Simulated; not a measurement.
# Ga8Sc4, a composed functional: a self-consistent calculation at fixed positions

Program: an electronic-structure code (development build), plane waves with its own PAW datasets. The cell is a slab in vacuum. It was generated, and needn't be a real material.

## Input

Lengths are in Å, energies in eV and positions fractional. Keys for the starting density, mixing and convergence are left out.

```yaml
crystal:
  lattice:
    - [4.05892, 0.0, 0.0]
    - [-0.136284, 4.251505, 0.0]
    - [0.0, 0.0, 27.98443093]
  atoms:
    - { symbol: Ga, position: [0.47369, 0.164943, 0.33364205] }
    - { symbol: Ga, position: [0.482311, 0.883498, 0.56480014] }
    - { symbol: Ga, position: [0.449626, 0.651585, 0.36502525] }
    - { symbol: Ga, position: [0.422184, 0.448232, 0.60844818] }
    - { symbol: Sc, position: [0.969813, 0.180901, 0.39819727] }
    - { symbol: Sc, position: [0.965855, 0.883635, 0.62980438] }
    - { symbol: Sc, position: [0.002444, 0.584978, 0.30374032] }
    - { symbol: Sc, position: [0.942346, 0.325611, 0.52705242] }
    - { symbol: Ga, position: [0.468669, 0.250579, 0.46685439] }
    - { symbol: Ga, position: [0.419317, 0.013358, 0.69625968] }
    - { symbol: Ga, position: [0.002587, 0.766209, 0.45061974] }
    - { symbol: Ga, position: [0.897211, 0.524523, 0.68844489] }
kpoints:
  mp_grid: { grid: [5, 4, 1], shift: [0.5, 0.0, 0.0] }
magnetization:
  spin_polarized: false
scf:
  occupations: { method: fermi_dirac, width: 0.1112 }
  lower_state_search: "off"
hamiltonian:
  pseudopotentials: { kind: paw }
  xc:
    exchange: { pbe: { weight: 1.0, kappa: 0.483, mu: 0.2025 } }
    correlation: pbe
efield:
  axis: 3
  dipole_correction: true
  amplitude: -0.069
basis:
  ecutwfc: 420
```

## Result

- Free energy: -38661.9300 eV per cell, -3221.8275 eV per atom (its zero depends on the PAW datasets)
- Energy extrapolated to zero smearing: -38661.7615 eV per cell
- Valence electrons: 148
- k-points at the start of the run: 11
- Spin: not polarised

Electrons near each atom are the smooth valence density's integral over a sphere (radii in Å: Ga 1.40, Sc 1.40). The spheres may overlap, only waves up to 11 Å⁻¹ are summed, and the values aren't ionic charges.

| Atom | Electrons |
|---|---|
| Ga 1 | 12.42 |
| Ga 2 | 12.27 |
| Ga 3 | 12.40 |
| Ga 4 | 12.23 |
| Sc 5 | 9.82 |
| Sc 6 | 9.87 |
| Sc 7 | 9.50 |
| Sc 8 | 9.56 |
| Ga 9 | 12.10 |
| Ga 10 | 11.80 |
| Ga 11 | 12.11 |
| Ga 12 | 12.02 |

Long-wave Fourier components of the smooth valence density, as its integral over the cell times exp(-iG·r), in electrons:

| h k l | d, Å | Re | Im |
|---|---|---|---|
| 0 0 1 | 27.984 | -102 | 2.94 |
| 0 0 2 | 13.992 | 10.6 | 0.40 |
| 0 0 3 | 9.328 | 39.7 | -5.79 |
| 0 0 4 | 6.996 | -22.8 | 4.62 |
| 0 0 5 | 5.597 | -12.9 | 1.88 |
| 0 0 6 | 4.664 | 16.2 | -2.06 |
| 0 1 0 | 4.252 | -2.81 | -1.28 |
| 0 1 1 | 4.203 | -4.75 | 7.62 |
| 0 1 -1 | 4.203 | 5.61 | -1.89 |
| 0 1 2 | 4.068 | 11.2 | -7.74 |
| 0 1 -2 | 4.068 | -3.47 | -4.22 |
| 1 0 0 | 4.057 | -10.0 | -6.24 |
| 1 0 1 | 4.015 | 4.29 | 3.92 |
| 1 0 -1 | 4.015 | 9.95 | 4.73 |

This state isn't known to be the ground state.
